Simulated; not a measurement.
# SrO6GeTe, r2SCAN: a self-consistent calculation at fixed positions

Program: an electronic-structure code (development build), plane waves with its own PAW datasets. The cell matches entry 1522217 of the Crystallography Open Database, at 1.042 times its volume per atom.

## Input

Lengths are in Å, energies in eV and positions fractional. Keys for the starting density, mixing and convergence are left out.

```yaml
crystal:
  lattice:
    - [5.13526635, 0.0, 0.0]
    - [-2.56763317, 4.44727086, 0.0]
    - [0.0, 0.0, 5.4781946]
  atoms:
    - { symbol: Sr, position: [0.0, 0.0, 0.0] }
    - { symbol: O, position: [0.38, 0.005, 0.3111] }
    - { symbol: O, position: [0.995, 0.375, 0.3111] }
    - { symbol: O, position: [0.625, 0.62, 0.3111] }
    - { symbol: O, position: [0.995, 0.62, 0.6889] }
    - { symbol: O, position: [0.625, 0.005, 0.6889] }
    - { symbol: O, position: [0.38, 0.375, 0.6889] }
    - { symbol: Ge, position: [0.6667, 0.3333, 0.5] }
    - { symbol: Te, position: [0.3333, 0.6667, 0.5] }
kpoints:
  mp_grid: { grid: [4, 4, 4], shift: [0.0, 0.0, 0.0] }
magnetization:
  spin_polarized: false
scf:
  occupations: { method: gaussian, width: 0.2002 }
  lower_state_search: "off"
hamiltonian:
  pseudopotentials: { kind: paw }
  xc: r2scan
basis:
  ecutwfc: 500
```

## Result

- Free energy: -18266.3759 eV per cell, -2029.5973 eV per atom (its zero depends on the PAW datasets)
- Energy extrapolated to zero smearing: -18266.3759 eV per cell
- Valence electrons: 76
- k-points at the start of the run: 24
- Spin: not polarised

Electrons near each atom are the smooth valence density's integral over a sphere (radii in Å: Sr 1.40, O 0.95, Ge 1.40, Te 1.40). The spheres may overlap, only waves up to 11 Å⁻¹ are summed, and the values aren't ionic charges.

| Atom | Electrons |
|---|---|
| Sr 1 | 7.98 |
| O 2 | 5.81 |
| O 3 | 5.81 |
| O 4 | 5.81 |
| O 5 | 5.81 |
| O 6 | 5.81 |
| O 7 | 5.81 |
| Ge 8 | 14.46 |
| Te 9 | 15.28 |

Long-wave Fourier components of the smooth valence density, as its integral over the cell times exp(-iG·r), in electrons:

| h k l | d, Å | Re | Im |
|---|---|---|---|
| 0 0 1 | 5.478 | -30.0 | 0.00 |
| 1 -1 0 | 4.447 | -9.51 | -0.13 |
| 0 1 0 | 4.447 | -9.50 | -0.13 |
| 1 0 0 | 4.447 | -9.50 | 0.13 |
| 1 -1 1 | 3.453 | 17.0 | 0.22 |
| 1 -1 -1 | 3.453 | 17.0 | 0.22 |
| 0 1 1 | 3.453 | 17.0 | 0.22 |
| 0 1 -1 | 3.453 | 17.0 | 0.22 |
| 1 0 1 | 3.453 | 17.0 | -0.22 |
| 1 0 -1 | 3.453 | 17.0 | -0.22 |
| 0 0 2 | 2.739 | 3.32 | 0.00 |
| 1 -2 0 | 2.568 | 9.05 | 0.00 |
| 2 -1 0 | 2.568 | 9.05 | 0.00 |
| 1 1 0 | 2.568 | 9.05 | 0.00 |

This state isn't known to be the ground state.
